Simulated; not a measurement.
# Pd, a composed functional: a self-consistent calculation at fixed positions

Program: an electronic-structure code (development build), plane waves with its own PAW datasets. The system is an isolated atom, molecule or cluster in a periodic box.

## Input

Lengths are in Å, energies in eV and positions fractional. Keys for the starting density, mixing and convergence are left out.

```yaml
crystal:
  lattice:
    - [9.865746, 0.0, 0.0]
    - [0.0, 10.022406, 0.0]
    - [0.0, 0.0, 9.926469]
  atoms:
    - { symbol: Pd, position: [0.5, 0.5, 0.5], spin: 2.0 }
kpoints:
  mp_grid: { grid: [1, 1, 1], shift: [0.0, 0.0, 0.0] }
magnetization:
  spin_polarized: true
scf:
  occupations: { method: cold, width: 0.0137 }
hamiltonian:
  pseudopotentials: { kind: paw }
  xc: { exchange: rpw86, correlation: vwn5 }
basis:
  ecutwfc: 420
```

## Result

- Free energy: -7067.9033 eV per cell, -7067.9033 eV per atom (its zero depends on the PAW datasets)
- Energy extrapolated to zero smearing: -7067.9033 eV per cell
- Valence electrons: 18
- k-points at the start of the run: 1
- Spin: collinear, with every site's spin moment under 0.01 μB

Electrons near each atom are the smooth valence density's integral over a sphere (radii in Å: Pd 1.40). The spheres may overlap, only waves up to 11 Å⁻¹ are summed, and the values aren't ionic charges.

| Atom | Electrons |
|---|---|
| Pd 1 | 16.97 |

Long-wave Fourier components of the smooth valence density, as its integral over the cell times exp(-iG·r), in electrons:

| h k l | d, Å | Re | Im |
|---|---|---|---|
| 0 1 0 | 10.022 | -17.3 | 0.00 |
| 0 0 1 | 9.927 | -17.2 | 0.00 |
| 1 0 0 | 9.866 | -17.2 | 0.00 |
| 0 1 1 | 7.053 | 16.5 | 0.00 |
| 0 1 -1 | 7.053 | 16.5 | 0.00 |
| 1 1 0 | 7.031 | 16.5 | 0.00 |
| 1 -1 0 | 7.031 | 16.5 | 0.00 |
| 1 0 1 | 6.997 | 16.5 | 0.00 |
| 1 0 -1 | 6.997 | 16.5 | 0.00 |
| 1 1 1 | 5.737 | -15.9 | 0.00 |
| 1 1 -1 | 5.737 | -15.9 | 0.00 |
| 1 -1 1 | 5.737 | -15.9 | 0.00 |
| 1 -1 -1 | 5.737 | -15.9 | 0.00 |
| 0 2 0 | 5.011 | 15.3 | 0.00 |

This state isn't known to be the ground state.
